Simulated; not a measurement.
# Mn2Cr4O8, PBE +U: a self-consistent calculation at fixed positions

Program: an electronic-structure code (development build), plane waves with its own PAW datasets. The cell is a known structure type with other elements put in, at an estimated volume. It was generated, and needn't be a real material.

## Input

Lengths are in Å, energies in eV and positions fractional. Keys for the starting density, mixing and convergence are left out.

```yaml
crystal:
  lattice:
    - [0.0, 4.16082817, 4.16082817]
    - [4.16082817, 0.0, 4.16082817]
    - [4.16082817, 4.16082817, 0.0]
  atoms:
    - { symbol: Mn, position: [0.125, 0.125, 0.125] }
    - { symbol: Mn, position: [0.875, 0.875, 0.875] }
    - { symbol: Cr, position: [0.5, 0.5, 0.5] }
    - { symbol: Cr, position: [0.0, 0.5, 0.5] }
    - { symbol: Cr, position: [0.5, 0.5, 0.0] }
    - { symbol: Cr, position: [0.5, 0.0, 0.5] }
    - { symbol: O, position: [0.2648, 0.2648, 0.2648] }
    - { symbol: O, position: [0.2944, 0.7352, 0.7352] }
    - { symbol: O, position: [0.2648, 0.2648, 0.7056] }
    - { symbol: O, position: [0.7352, 0.2944, 0.7352] }
    - { symbol: O, position: [0.7056, 0.2648, 0.2648] }
    - { symbol: O, position: [0.7352, 0.7352, 0.7352] }
    - { symbol: O, position: [0.2648, 0.7056, 0.2648] }
    - { symbol: O, position: [0.7352, 0.7352, 0.2944] }
kpoints:
  mp_grid: { grid: [4, 4, 4], shift: [0.0, 0.0, 0.0] }
magnetization:
  spin_polarized: true
scf:
  occupations: { method: cold, width: 0.0491 }
hamiltonian:
  pseudopotentials: { kind: paw }
  xc: pbe
  hubbard:
    projectors: all-electron-ortho-atomic
    sites: [{ species: Cr, l: d, u_eff: 6.58 }]
basis:
  ecutwfc: 420
```

## Result

- Free energy: -25839.4083 eV per cell, -1845.6720 eV per atom (its zero depends on the PAW datasets)
- Energy extrapolated to zero smearing: -25839.4083 eV per cell
- Valence electrons: 134
- k-points at the start of the run: 36 (the crystal's symmetry wasn't imposed)
- Spin: collinear
- Total spin moment of the cell: about 12.0 μB

Electrons near each atom are the smooth valence density's integral over a sphere (radii in Å: Mn 1.40, Cr 1.40, O 0.95). The spheres may overlap, only waves up to 11 Å⁻¹ are summed, and the values aren't ionic charges. The spin moments are the program's own, from other spheres that don't overlap.

| Atom | Electrons | Spin moment, μB |
|---|---|---|
| Mn 1 | 14.51 | -3.81 |
| Mn 2 | 14.48 | 3.83 |
| Cr 3 | 14.28 | 2.50 |
| Cr 4 | 14.28 | 2.50 |
| Cr 5 | 14.28 | 2.50 |
| Cr 6 | 14.28 | 2.50 |
| O 7 | 5.83 | -0.09 |
| O 8 | 5.83 | -0.01 |
| O 9 | 5.83 | -0.09 |
| O 10 | 5.83 | -0.01 |
| O 11 | 5.83 | -0.09 |
| O 12 | 5.83 | -0.01 |
| O 13 | 5.83 | -0.09 |
| O 14 | 5.83 | -0.01 |

Long-wave Fourier components of the smooth valence density, as its integral over the cell times exp(-iG·r), in electrons:

| h k l | d, Å | Re | Im |
|---|---|---|---|
| 0 0 1 | 4.804 | -11.3 | -0.02 |
| 0 1 0 | 4.804 | -11.3 | -0.02 |
| 1 0 0 | 4.804 | -11.3 | -0.02 |
| 1 1 1 | 4.804 | 11.3 | -0.02 |
| 0 1 -1 | 2.942 | 21.6 | 0.00 |
| 1 0 -1 | 2.942 | 21.6 | 0.00 |
| 1 1 2 | 2.942 | -21.6 | 0.00 |
| 1 2 1 | 2.942 | -21.6 | 0.00 |
| 1 -1 0 | 2.942 | 21.6 | 0.00 |
| 2 1 1 | 2.942 | -21.6 | 0.00 |
| 0 1 2 | 2.509 | -27.8 | -0.01 |
| 0 2 1 | 2.509 | -27.8 | -0.01 |
| 1 0 2 | 2.509 | -27.8 | -0.01 |
| 1 1 -1 | 2.509 | 27.8 | -0.01 |

This state isn't known to be the ground state.
